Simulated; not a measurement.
# B2C4N2, r2SCAN: a self-consistent calculation at fixed positions

Program: an electronic-structure code (development build), plane waves with its own PAW datasets. The cell is a known structure type with other elements put in, at an estimated volume, with no exact symmetry. It was generated, and needn't be a real material.

## Input

Lengths are in Å, energies in eV and positions fractional. Keys for the starting density, mixing and convergence are left out.

```yaml
crystal:
  lattice:
    - [2.5389447, -0.00035742, -0.00141383]
    - [-0.0007079, 5.03032719, -0.00542264]
    - [-0.00200589, -0.00388604, 3.61002778]
  atoms:
    - { symbol: B, position: [0.489622, 0.001417, 0.102748] }
    - { symbol: B, position: [0.470031, 0.503306, 0.136159] }
    - { symbol: C, position: [0.98614, 0.994869, 0.862277] }
    - { symbol: C, position: [0.991119, 0.485468, 0.866357] }
    - { symbol: C, position: [0.004234, 0.246923, 0.636108] }
    - { symbol: C, position: [0.987389, 0.752441, 0.623813] }
    - { symbol: "N", position: [0.492888, 0.244667, 0.362725] }
    - { symbol: "N", position: [0.505971, 0.760609, 0.378911] }
kpoints:
  mp_grid: { grid: [7, 4, 5], shift: [0.5, 0.5, 0.0] }
magnetization:
  spin_polarized: false
scf:
  occupations: { method: fermi_dirac, width: 0.0437 }
  lower_state_search: "off"
hamiltonian:
  pseudopotentials: { kind: paw }
  xc: r2scan
basis:
  ecutwfc: 500
```

## Result

- Free energy: -2090.0568 eV per cell, -261.2571 eV per atom (its zero depends on the PAW datasets)
- Energy extrapolated to zero smearing: -2090.0568 eV per cell
- Valence electrons: 32
- k-points at the start of the run: 70
- Spin: not polarised

Electrons near each atom are the smooth valence density's integral over a sphere (radii in Å: B 1.15, C 1.06, N 1.02). The spheres may overlap, only waves up to 11 Å⁻¹ are summed, and the values aren't ionic charges.

| Atom | Electrons |
|---|---|
| B 1 | 4.48 |
| B 2 | 4.30 |
| C 3 | 4.92 |
| C 4 | 4.73 |
| C 5 | 4.57 |
| C 6 | 4.57 |
| N 7 | 5.42 |
| N 8 | 5.48 |

Long-wave Fourier components of the smooth valence density, as the integral over the cell of the density times exp(-iG·r), in electrons:

| h k l | d, Å | Re | Im |
|---|---|---|---|
| 0 1 0 | 5.030 | 0.56 | -0.19 |
| 0 0 1 | 3.610 | -2.34 | 0.31 |
| 0 1 -1 | 2.936 | -0.11 | -0.50 |
| 0 1 1 | 2.930 | -0.15 | -0.36 |
| 1 0 0 | 2.539 | -0.23 | 0.10 |
| 0 2 0 | 2.515 | -2.98 | 0.62 |
| 1 -1 0 | 2.267 | 0.17 | 0.26 |
| 1 1 0 | 2.266 | -0.54 | 0.05 |
| 1 0 -1 | 2.078 | 2.65 | -8.31 |
| 1 0 1 | 2.076 | 1.99 | 8.26 |
| 0 2 -1 | 2.066 | 7.91 | -2.53 |
| 0 2 1 | 2.062 | 7.52 | 2.77 |
| 1 1 -1 | 1.921 | -0.03 | -0.08 |
| 1 -1 -1 | 1.920 | 0.06 | -0.10 |

This state isn't known to be the ground state.
